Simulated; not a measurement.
# Ce4Pd4Pb2, r2SCAN: a self-consistent calculation at fixed positions

Program: an electronic-structure code (development build), plane waves with its own PAW datasets. The cell is strained, with displaced atoms. It was generated, and needn't be a real material.

## Input

Lengths are in Å, energies in eV and positions fractional. Keys for the starting density, mixing and convergence are left out.

```yaml
crystal:
  lattice:
    - [7.775779, -0.056995, -0.058696]
    - [-0.056995, 7.757123, -0.022656]
    - [-0.028688, -0.011073, 3.85321]
  atoms:
    - { symbol: Ce, position: [0.18477, 0.680487, 0.556797] }
    - { symbol: Ce, position: [0.31431, 0.179142, 0.614609] }
    - { symbol: Ce, position: [0.831182, 0.342963, 0.462222] }
    - { symbol: Ce, position: [0.651614, 0.862496, 0.591199] }
    - { symbol: Pd, position: [0.360276, 0.898373, 0.998696] }
    - { symbol: Pd, position: [0.107455, 0.389205, 0.95684] }
    - { symbol: Pd, position: [0.6011, 0.12294, 0.019694] }
    - { symbol: Pd, position: [0.87536, 0.640206, 0.997182] }
    - { symbol: Pb, position: [0.007083, 0.987558, 0.008497] }
    - { symbol: Pb, position: [0.505801, 0.448612, 0.996495] }
kpoints:
  mp_grid: { grid: [3, 3, 5], shift: [0.5, 0.0, 0.0] }
magnetization:
  spin_polarized: false
scf:
  occupations: { method: gaussian, width: 0.0182 }
  lower_state_search: standard
hamiltonian:
  pseudopotentials: { kind: paw }
  xc: r2scan
basis:
  ecutwfc: 500
```

## Result

- Free energy: -78148.8290 eV per cell, -7814.8829 eV per atom (its zero depends on the PAW datasets)
- Energy extrapolated to zero smearing: -78148.8270 eV per cell
- Valence electrons: 148
- k-points at the start of the run: 23
- Spin: not polarised

Electrons near each atom are the smooth valence density's integral over a sphere (radii in Å: Ce 1.40, Pd 1.40, Pb 1.40). The spheres may overlap, only waves up to 11 Å⁻¹ are summed, and the values aren't ionic charges.

| Atom | Electrons |
|---|---|
| Ce 1 | 9.38 |
| Ce 2 | 9.53 |
| Ce 3 | 9.35 |
| Ce 4 | 9.40 |
| Pd 5 | 17.63 |
| Pd 6 | 17.52 |
| Pd 7 | 17.65 |
| Pd 8 | 17.41 |
| Pb 9 | 12.18 |
| Pb 10 | 12.23 |

Long-wave Fourier components of the smooth valence density, as its integral over the cell times exp(-iG·r), in electrons:

| h k l | d, Å | Re | Im |
|---|---|---|---|
| 1 0 0 | 7.774 | -0.11 | -3.22 |
| 0 1 0 | 7.756 | 3.62 | -3.26 |
| 1 -1 0 | 5.532 | -20.1 | -10.1 |
| 1 1 0 | 5.451 | -20.1 | 3.81 |
| 2 0 0 | 3.887 | 9.06 | -1.43 |
| 0 2 0 | 3.878 | 9.30 | 8.94 |
| 0 0 1 | 3.853 | 50.7 | 10.7 |
| 2 -1 0 | 3.496 | 18.3 | 6.88 |
| 1 -2 0 | 3.491 | -18.6 | -0.83 |
| 1 0 -1 | 3.473 | -7.09 | -1.27 |
| 0 1 -1 | 3.459 | 3.39 | -0.26 |
| 2 1 0 | 3.455 | -19.6 | -6.80 |
| 1 2 0 | 3.450 | 15.3 | -3.10 |
| 0 1 1 | 3.442 | 1.64 | -2.27 |

This state isn't known to be the ground state.
